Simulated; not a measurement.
# O8Al4Ca2, r2SCAN: a self-consistent calculation at fixed positions

Program: an electronic-structure code (development build), plane waves with its own PAW datasets. The cell is a known structure type with other elements put in, then strained and with its atoms displaced. It was generated, and needn't be a real material.

## Input

Lengths are in Å, energies in eV and positions fractional. Keys for the starting density, mixing and convergence are left out.

```yaml
crystal:
  lattice:
    - [5.671914, 0.010369, -0.004535]
    - [0.007022, 3.806942, 0.08472]
    - [-1.424483, 0.153165, 7.022122]
  atoms:
    - { symbol: O, position: [0.615214, 0.288332, 0.055617] }
    - { symbol: O, position: [0.357195, 0.764823, 0.921598] }
    - { symbol: O, position: [0.131432, 0.265306, 0.076032] }
    - { symbol: O, position: [0.854589, 0.760627, 0.918304] }
    - { symbol: Al, position: [0.354377, 0.223501, 0.883431] }
    - { symbol: Al, position: [0.672446, 0.716947, 0.114809] }
    - { symbol: Ca, position: [0.695683, 0.23815, 0.407985] }
    - { symbol: Ca, position: [0.284549, 0.752925, 0.573007] }
    - { symbol: O, position: [0.537648, 0.302946, 0.690304] }
    - { symbol: O, position: [0.467938, 0.711888, 0.297907] }
    - { symbol: O, position: [0.053564, 0.247329, 0.700412] }
    - { symbol: O, position: [0.939449, 0.743398, 0.309616] }
    - { symbol: Al, position: [0.850824, 0.25994, 0.863739] }
    - { symbol: Al, position: [0.178083, 0.756116, 0.129125] }
kpoints:
  mp_grid: { grid: [3, 5, 3], shift: [0.0, 0.0, 0.5] }
magnetization:
  spin_polarized: false
scf:
  occupations: { method: fermi_dirac }
  lower_state_search: "off"
hamiltonian:
  pseudopotentials: { kind: paw }
  xc: r2scan
basis:
  ecutwfc: 500
```

## Result

- Free energy: -10377.5275 eV per cell, -741.2520 eV per atom (its zero depends on the PAW datasets)
- Energy extrapolated to zero smearing: -10377.5275 eV per cell
- Valence electrons: 80
- k-points at the start of the run: 23
- Spin: not polarised

Electrons near each atom are the smooth valence density's integral over a sphere (radii in Å: O 0.95, Al 1.40, Ca 1.40). The spheres may overlap, only waves up to 11 Å⁻¹ are summed, and the values aren't ionic charges.

| Atom | Electrons |
|---|---|
| O 1 | 6.00 |
| O 2 | 5.94 |
| O 3 | 5.87 |
| O 4 | 5.88 |
| Al 5 | 4.24 |
| Al 6 | 4.08 |
| Ca 7 | 8.57 |
| Ca 8 | 8.54 |
| O 9 | 5.81 |
| O 10 | 5.86 |
| O 11 | 5.81 |
| O 12 | 5.77 |
| Al 13 | 3.55 |
| Al 14 | 3.32 |

Long-wave Fourier components of the smooth valence density, as its integral over the cell times exp(-iG·r), in electrons:

| h k l | d, Å | Re | Im |
|---|---|---|---|
| 0 0 1 | 7.016 | 4.03 | 0.17 |
| 1 0 0 | 5.558 | -5.32 | -0.19 |
| 1 0 -1 | 4.854 | -4.86 | -0.69 |
| 1 0 1 | 3.986 | 9.61 | 0.80 |
| 0 1 0 | 3.804 | -3.42 | 0.27 |
| 0 0 2 | 3.508 | 2.82 | 1.79 |
| 0 1 1 | 3.408 | 5.03 | 0.24 |
| 0 1 -1 | 3.284 | -5.43 | -1.41 |
| 1 0 -2 | 3.277 | 9.32 | -0.85 |
| 1 1 0 | 3.158 | 12.2 | -0.04 |
| 1 -1 0 | 3.121 | -6.54 | -1.32 |
| 1 -1 -1 | 3.023 | 9.62 | -0.31 |
| 1 1 -1 | 2.966 | -11.3 | -1.99 |
| 1 1 1 | 2.800 | -7.11 | -0.76 |

This state isn't known to be the ground state.
